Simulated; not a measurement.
# Cd2H4Se8, PBE: a self-consistent calculation at fixed positions

Program: an electronic-structure code (development build), plane waves with its own PAW datasets. The cell is a known structure type with other elements put in, at an estimated volume. It was generated, and needn't be a real material.

## Input

Lengths are in Å, energies in eV and positions fractional. Keys for the starting density, mixing and convergence are left out.

```yaml
crystal:
  lattice:
    - [0.0, 5.442235, 5.442235]
    - [5.442235, 0.0, 5.442235]
    - [5.442235, 5.442235, 0.0]
  atoms:
    - { symbol: Cd, position: [0.0, 0.0, 0.0] }
    - { symbol: Cd, position: [0.25, 0.25, 0.25] }
    - { symbol: H, position: [0.625, 0.625, 0.625] }
    - { symbol: H, position: [0.125, 0.625, 0.625] }
    - { symbol: H, position: [0.625, 0.625, 0.125] }
    - { symbol: H, position: [0.625, 0.125, 0.625] }
    - { symbol: Se, position: [0.378, 0.378, 0.378] }
    - { symbol: Se, position: [0.384, 0.872, 0.872] }
    - { symbol: Se, position: [0.378, 0.378, 0.866] }
    - { symbol: Se, position: [0.872, 0.384, 0.872] }
    - { symbol: Se, position: [0.866, 0.378, 0.378] }
    - { symbol: Se, position: [0.872, 0.872, 0.872] }
    - { symbol: Se, position: [0.378, 0.866, 0.378] }
    - { symbol: Se, position: [0.872, 0.872, 0.384] }
kpoints:
  mp_grid: { grid: [3, 3, 3], shift: [0.0, 0.0, 0.0] }
magnetization:
  spin_polarized: false
scf:
  occupations: { method: fermi_dirac }
  lower_state_search: "off"
hamiltonian:
  pseudopotentials: { kind: paw }
  xc: pbe
basis:
  ecutwfc: 420
```

## Result

- Free energy: -60310.5991 eV per cell, -4307.8999 eV per atom (its zero depends on the PAW datasets)
- Energy extrapolated to zero smearing: -60310.3345 eV per cell
- Valence electrons: 172
- k-points at the start of the run: 4
- Spin: not polarised

Electrons near each atom are the smooth valence density's integral over a sphere (radii in Å: Cd 1.40, H 0.66, Se 1.40). The spheres may overlap, only waves up to 11 Å⁻¹ are summed, and the values aren't ionic charges.

| Atom | Electrons |
|---|---|
| Cd 1 | 19.15 |
| Cd 2 | 19.15 |
| H 3 | 0.37 |
| H 4 | 0.37 |
| H 5 | 0.37 |
| H 6 | 0.37 |
| Se 7 | 14.70 |
| Se 8 | 14.70 |
| Se 9 | 14.70 |
| Se 10 | 14.70 |
| Se 11 | 14.70 |
| Se 12 | 14.70 |
| Se 13 | 14.70 |
| Se 14 | 14.70 |

Long-wave Fourier components of the smooth valence density, as its integral over the cell times exp(-iG·r), in electrons:

| h k l | d, Å | Re | Im |
|---|---|---|---|
| 0 0 1 | 6.284 | 14.4 | -14.4 |
| 0 1 0 | 6.284 | 14.4 | -14.4 |
| 1 0 0 | 6.284 | 14.4 | -14.4 |
| 1 1 1 | 6.284 | 14.4 | 14.4 |
| 0 1 -1 | 3.848 | 30.9 | 0.00 |
| 1 0 -1 | 3.848 | 30.9 | 0.00 |
| 1 1 2 | 3.848 | 30.9 | 0.00 |
| 1 -1 0 | 3.848 | 30.9 | 0.00 |
| 1 2 1 | 3.848 | 30.9 | 0.00 |
| 2 1 1 | 3.848 | 30.9 | 0.00 |
| 0 1 2 | 3.282 | 14.4 | 14.4 |
| 0 2 1 | 3.282 | 14.4 | 14.4 |
| 1 0 2 | 3.282 | 14.4 | 14.4 |
| 1 -1 1 | 3.282 | 14.4 | -14.4 |

This state isn't known to be the ground state.
